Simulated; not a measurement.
# Cu5Be5, r2SCAN: a self-consistent calculation at fixed positions

Program: an electronic-structure code (development build), plane waves with its own PAW datasets. The cell is a known structure type with other elements put in, at an estimated volume. It was generated, and needn't be a real material.

## Input

Lengths are in Å, energies in eV and positions fractional. Keys for the starting density, mixing and convergence are left out.

```yaml
crystal:
  lattice:
    - [0.0, 3.806011, 0.0]
    - [1.920918, -1.903005, -5.252907]
    - [-5.593584, 1.903005, 0.0]
  atoms:
    - { symbol: Cu, position: [0.0, 0.0, 0.0] }
    - { symbol: Cu, position: [0.256, 0.24, 0.728] }
    - { symbol: Cu, position: [0.744, 0.76, 0.272] }
    - { symbol: Cu, position: [0.109, 0.772, 0.554] }
    - { symbol: Cu, position: [0.891, 0.228, 0.446] }
    - { symbol: Be, position: [0.5, 0.5, 0.5] }
    - { symbol: Be, position: [0.155, 0.457, 0.147] }
    - { symbol: Be, position: [0.845, 0.543, 0.853] }
    - { symbol: Be, position: [0.382, 0.987, 0.223] }
    - { symbol: Be, position: [0.618, 0.013, 0.777] }
kpoints:
  mp_grid: { grid: [5, 4, 4], shift: [0.0, 0.0, 0.0] }
magnetization:
  spin_polarized: false
scf:
  occupations: { method: fermi_dirac }
  lower_state_search: "off"
hamiltonian:
  pseudopotentials: { kind: paw }
  xc: r2scan
basis:
  ecutwfc: 500
```

## Result

- Free energy: -33621.3484 eV per cell, -3362.1348 eV per atom (its zero depends on the PAW datasets)
- Energy extrapolated to zero smearing: -33621.2958 eV per cell
- Valence electrons: 105
- k-points at the start of the run: 42
- Spin: not polarised

Electrons near each atom are the smooth valence density's integral over a sphere (radii in Å: Cu 1.40, Be 1.31). The spheres may overlap, only waves up to 11 Å⁻¹ are summed, and the values aren't ionic charges.

| Atom | Electrons |
|---|---|
| Cu 1 | 19.05 |
| Cu 2 | 18.96 |
| Cu 3 | 18.96 |
| Cu 4 | 18.90 |
| Cu 5 | 18.90 |
| Be 6 | 1.95 |
| Be 7 | 1.81 |
| Be 8 | 1.81 |
| Be 9 | 1.93 |
| Be 10 | 1.93 |

Long-wave Fourier components of the smooth valence density, as the integral over the cell of the density times exp(-iG·r), in electrons:

| h k l | d, Å | Re | Im |
|---|---|---|---|
| 0 0 1 | 5.253 | -19.3 | 0.00 |
| 0 1 0 | 5.253 | 23.0 | 0.00 |
| 0 1 -1 | 4.584 | -9.44 | 0.00 |
| 1 0 0 | 3.515 | 37.4 | 0.00 |
| 1 -1 1 | 3.515 | 37.4 | 0.00 |
| 1 0 1 | 3.272 | 28.7 | 0.00 |
| 1 -1 0 | 3.272 | 28.7 | 0.00 |
| 0 1 1 | 3.205 | 30.6 | 0.00 |
| 0 1 -2 | 2.759 | 4.71 | 0.00 |
| 0 2 -1 | 2.759 | 42.0 | 0.00 |
| 1 0 -1 | 2.664 | -37.7 | 0.00 |
| 1 -1 2 | 2.664 | -37.7 | 0.00 |
| 1 1 0 | 2.663 | 5.73 | 0.00 |
| 1 -2 1 | 2.663 | 5.73 | 0.00 |

This state isn't known to be the ground state.
